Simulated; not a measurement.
# ZnNi4Ce, r2SCAN: a self-consistent calculation at fixed positions

Program: an electronic-structure code (development build), plane waves with its own PAW datasets. The cell is a known structure type with other elements put in, at an estimated volume. It was generated, and needn't be a real material.

## Input

Lengths are in Å, energies in eV and positions fractional. Keys for the starting density, mixing and convergence are left out.

```yaml
crystal:
  lattice:
    - [0.0, 3.50118325, 3.50118325]
    - [3.50118325, 0.0, 3.50118325]
    - [3.50118325, 3.50118325, 0.0]
  atoms:
    - { symbol: Zn, position: [0.25, 0.25, 0.25] }
    - { symbol: Ni, position: [0.625, 0.625, 0.625] }
    - { symbol: Ni, position: [0.125, 0.625, 0.625] }
    - { symbol: Ni, position: [0.625, 0.625, 0.125] }
    - { symbol: Ni, position: [0.625, 0.125, 0.625] }
    - { symbol: Ce, position: [0.0, 0.0, 0.0] }
kpoints:
  mp_grid: { grid: [5, 5, 5], shift: [0.0, 0.0, 0.0] }
magnetization:
  spin_polarized: false
scf:
  occupations: { method: fermi_dirac }
hamiltonian:
  pseudopotentials: { kind: paw }
  xc: r2scan
basis:
  ecutwfc: 500
```

## Result

- Free energy: -33298.5707 eV per cell, -5549.7618 eV per atom (its zero depends on the PAW datasets)
- Energy extrapolated to zero smearing: -33298.5045 eV per cell
- Valence electrons: 96
- k-points at the start of the run: 10
- Spin: not polarised

Electrons near each atom are the smooth valence density's integral over a sphere (radii in Å: Zn 1.40, Ni 1.38, Ce 1.40). The spheres may overlap, only waves up to 11 Å⁻¹ are summed, and the values aren't ionic charges.

| Atom | Electrons |
|---|---|
| Zn 1 | 11.10 |
| Ni 2 | 17.84 |
| Ni 3 | 17.84 |
| Ni 4 | 17.84 |
| Ni 5 | 17.84 |
| Ce 6 | 9.31 |

Long-wave Fourier components of the smooth valence density, as its integral over the cell times exp(-iG·r), in electrons:

| h k l | d, Å | Re | Im |
|---|---|---|---|
| 0 0 1 | 4.043 | -14.8 | 12.0 |
| 0 1 0 | 4.043 | -14.8 | 12.0 |
| 1 0 0 | 4.043 | -14.8 | 12.0 |
| 1 1 1 | 4.043 | -14.8 | -12.0 |
| 0 1 1 | 3.501 | -3.41 | 0.00 |
| 1 0 1 | 3.501 | -3.41 | 0.00 |
| 1 1 0 | 3.501 | -3.41 | 0.00 |
| 0 1 -1 | 2.476 | 10.5 | 0.00 |
| 1 0 -1 | 2.476 | 10.5 | 0.00 |
| 1 1 2 | 2.476 | 10.5 | 0.00 |
| 1 2 1 | 2.476 | 10.5 | 0.00 |
| 1 -1 0 | 2.476 | 10.5 | 0.00 |
| 2 1 1 | 2.476 | 10.5 | 0.00 |
| 0 1 2 | 2.111 | 17.3 | 22.2 |

This state isn't known to be the ground state.
